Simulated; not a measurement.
# S4GeHgCu2, LDA with spin-orbit coupling: a self-consistent calculation at fixed positions

Program: an electronic-structure code (development build), plane waves with its own PAW datasets. The cell is strained, with displaced atoms. It was generated, and needn't be a real material.

## Input

Lengths are in Å, energies in eV and positions fractional. Keys for the starting density, mixing and convergence are left out.

```yaml
crystal:
  lattice:
    - [-0.055724, 5.390061, -0.067455]
    - [5.30144, -0.055724, -0.02109]
    - [2.643117, 2.731966, -5.12771]
  atoms:
    - { symbol: S, position: [0.422986, 0.407495, 0.71369] }
    - { symbol: S, position: [0.580066, 0.095795, 0.283199] }
    - { symbol: S, position: [0.848076, 0.83732, 0.76007] }
    - { symbol: S, position: [0.144723, 0.59945, 0.265969] }
    - { symbol: Ge, position: [0.5021, 0.524197, 0.972865] }
    - { symbol: Hg, position: [0.997247, 0.986034, 0.000192] }
    - { symbol: Cu, position: [0.718449, 0.252371, 0.51994], spin: 1, spin_axis: [0.41408, 0.428, -0.80333] }
    - { symbol: Cu, position: [0.233128, 0.750598, 0.542291], spin: 1, spin_axis: [0.41408, 0.428, -0.80333] }
kpoints:
  mp_grid: { grid: [4, 4, 4], shift: [0.5, 0.5, 0.0] }
magnetization:
  noncollinear: true
  spin_orbit: true
scf:
  occupations: { method: fermi_dirac, width: 0.0249 }
hamiltonian:
  pseudopotentials: { kind: paw_fr }
  xc: lda
basis:
  ecutwfc: 420
```

## Result

- Free energy: -34368.7607 eV per cell, -4296.0951 eV per atom (its zero depends on the PAW datasets)
- Energy extrapolated to zero smearing: -34368.7607 eV per cell
- Valence electrons: 96
- k-points at the start of the run: 64
- Spin: spinor wavefunctions, with every site's spin moment under 0.01 μB

Electrons near each atom are the smooth valence density's integral over a sphere (radii in Å: S 1.32, Ge 1.40, Hg 1.40, Cu 1.40). The spheres may overlap, only waves up to 11 Å⁻¹ are summed, and the values aren't ionic charges.

| Atom | Electrons |
|---|---|
| S 1 | 5.79 |
| S 2 | 5.53 |
| S 3 | 5.86 |
| S 4 | 5.46 |
| Ge 5 | 13.64 |
| Hg 6 | 18.79 |
| Cu 7 | 19.05 |
| Cu 8 | 19.22 |

Long-wave Fourier components of the smooth valence density, as its integral over the cell times exp(-iG·r), in electrons:

| h k l | d, Å | Re | Im |
|---|---|---|---|
| 0 0 1 | 5.082 | -7.20 | 8.54 |
| 1 0 1 | 4.811 | 7.32 | -1.32 |
| 0 1 1 | 4.716 | 1.71 | 1.37 |
| 1 0 0 | 4.711 | 0.57 | 0.40 |
| 0 1 0 | 4.684 | 3.17 | 4.53 |
| 1 -1 0 | 3.819 | -6.06 | -4.63 |
| 1 1 1 | 3.740 | -6.19 | 3.66 |
| 1 -1 1 | 3.071 | 52.5 | 11.7 |
| 1 1 2 | 3.046 | 50.4 | -14.7 |
| 1 -1 -1 | 3.036 | 49.1 | -1.24 |
| 1 1 0 | 2.979 | 49.4 | 13.3 |
| 1 0 2 | 2.901 | -1.78 | -1.19 |
| 0 1 2 | 2.866 | 6.43 | -1.75 |
| 0 1 -1 | 2.844 | 6.15 | 5.70 |

This state isn't known to be the ground state.
